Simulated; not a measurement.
# SnHfPd, PBE with spin-orbit coupling: a self-consistent calculation at fixed positions

Program: an electronic-structure code (development build), plane waves with its own PAW datasets. The cell is strained, with displaced atoms. It was generated, and needn't be a real material.

## Input

Lengths are in Å, energies in eV and positions fractional. Keys for the starting density, mixing and convergence are left out.

```yaml
crystal:
  lattice:
    - [-0.050916, 3.229373, 3.209161]
    - [3.159902, 0.013228, 3.145017]
    - [3.145467, 3.150794, 0.027663]
  atoms:
    - { symbol: Sn, position: [0.551909, 0.471203, 0.462309] }
    - { symbol: Hf, position: [0.003309, 0.007556, 0.975839] }
    - { symbol: Pd, position: [0.30031, 0.286773, 0.209827], spin: 1, spin_axis: [0.70649, 0.70769, 0.00621] }
kpoints:
  mp_grid: { grid: [5, 5, 5], shift: [0.0, 0.0, 0.5] }
magnetization:
  noncollinear: true
  spin_orbit: true
scf:
  occupations: { method: fermi_dirac, width: 0.0181 }
hamiltonian:
  pseudopotentials: { kind: paw_fr }
  xc: pbe
basis:
  ecutwfc: 420
```

## Result

- Free energy: -28742.9630 eV per cell, -9580.9877 eV per atom (its zero depends on the PAW datasets)
- Energy extrapolated to zero smearing: -28742.9630 eV per cell
- Valence electrons: 58
- k-points at the start of the run: 125
- Spin: spinor wavefunctions, with every site's spin moment under 0.01 μB

Electrons near each atom are the smooth valence density's integral over a sphere (radii in Å: Sn 1.40, Hf 1.40, Pd 1.40). The spheres may overlap, only waves up to 11 Å⁻¹ are summed, and the values aren't ionic charges.

| Atom | Electrons |
|---|---|
| Sn 1 | 12.47 |
| Hf 2 | 23.91 |
| Pd 3 | 17.64 |

Long-wave Fourier components of the smooth valence density, as the integral over the cell of the density times exp(-iG·r), in electrons:

| h k l | d, Å | Re | Im |
|---|---|---|---|
| 1 0 0 | 3.740 | 6.24 | -10.1 |
| 1 1 1 | 3.662 | 13.8 | 13.5 |
| 0 1 0 | 3.641 | 6.95 | -15.6 |
| 0 0 1 | 3.619 | 13.2 | -12.1 |
| 1 0 1 | 3.182 | 14.2 | 2.37 |
| 0 1 1 | 3.178 | 13.5 | 5.09 |
| 1 1 0 | 3.162 | 16.0 | 3.86 |
| 2 1 1 | 2.276 | 27.0 | -5.57 |
| 1 -1 0 | 2.272 | 27.9 | -3.32 |
| 1 0 -1 | 2.254 | 26.0 | -10.2 |
| 1 2 1 | 2.229 | 26.7 | -2.19 |
| 1 1 2 | 2.226 | 27.4 | 4.73 |
| 0 1 -1 | 2.211 | 26.6 | -6.92 |
| 2 0 1 | 1.946 | 9.71 | 9.76 |

This state isn't known to be the ground state.
